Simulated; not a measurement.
# Ru4La2, a composed functional: a self-consistent calculation at fixed positions

Program: an electronic-structure code (development build), plane waves with its own PAW datasets. The cell matches entry 1523459 of the Crystallography Open Database, at 1.014 times its volume per atom.

## Input

Lengths are in Å, energies in eV and positions fractional. Keys for the starting density, mixing and convergence are left out.

```yaml
crystal:
  lattice:
    - [0.0, 3.873281, 3.873281]
    - [3.873281, 0.0, 3.873281]
    - [3.873281, 3.873281, 0.0]
  atoms:
    - { symbol: Ru, position: [0.625, 0.625, 0.625] }
    - { symbol: Ru, position: [0.125, 0.625, 0.625] }
    - { symbol: Ru, position: [0.625, 0.625, 0.125] }
    - { symbol: Ru, position: [0.625, 0.125, 0.625] }
    - { symbol: La, position: [0.0, 0.0, 0.0] }
    - { symbol: La, position: [0.25, 0.25, 0.25] }
kpoints:
  mp_grid: { grid: [2, 2, 2], shift: [0, 0, 0] }
magnetization:
  spin_polarized: false
scf:
  occupations: { method: gaussian, width: 0.0867 }
hamiltonian:
  pseudopotentials: { kind: paw }
  xc:
    exchange: pbe
    correlation: pbe
    exx: { coeff: 0.115, omega: 0.332 }
basis:
  ecutwfc: 420
```

## Result

The hybrid ran on the mesh above. Its free energy and density were then corrected to a 4×4×4 mesh, by adding the change that a PBE run showed between the two meshes.

- Free energy: -36022.5067 eV per cell, -6003.7511 eV per atom (its zero depends on the PAW datasets)
- Valence electrons: 86
- k-points at the start of the run: 3
- Spin: not polarised

Electrons near each atom are the smooth valence density's integral over a sphere (radii in Å: Ru 1.40, La 1.40). The spheres may overlap, only waves up to 11 Å⁻¹ are summed, and the values aren't ionic charges.

| Atom | Electrons |
|---|---|
| Ru 1 | 15.15 |
| Ru 2 | 15.15 |
| Ru 3 | 15.15 |
| Ru 4 | 15.15 |
| La 5 | 8.35 |
| La 6 | 8.35 |

Long-wave Fourier components of the smooth valence density, as its integral over the cell times exp(-iG·r), in electrons:

| h k l | d, Å | Re | Im |
|---|---|---|---|
| 0 1 0 | 4.473 | -11.1 | 11.1 |
| 1 0 0 | 4.473 | -11.1 | 11.1 |
| 1 1 1 | 4.473 | -11.1 | -11.1 |
| 0 0 1 | 4.473 | -11.1 | 11.1 |
| 0 1 -1 | 2.739 | 6.56 | 0.00 |
| 1 0 -1 | 2.739 | 6.56 | 0.00 |
| 1 1 2 | 2.739 | 6.56 | 0.00 |
| 1 2 1 | 2.739 | 6.56 | 0.00 |
| 1 -1 0 | 2.739 | 6.56 | 0.00 |
| 2 1 1 | 2.739 | 6.56 | 0.00 |
| 0 1 2 | 2.336 | 12.6 | 12.6 |
| 0 2 1 | 2.336 | 12.6 | 12.6 |
| 1 0 2 | 2.336 | 12.6 | 12.6 |
| 1 2 2 | 2.336 | 12.6 | -12.6 |

This state isn't known to be the ground state.
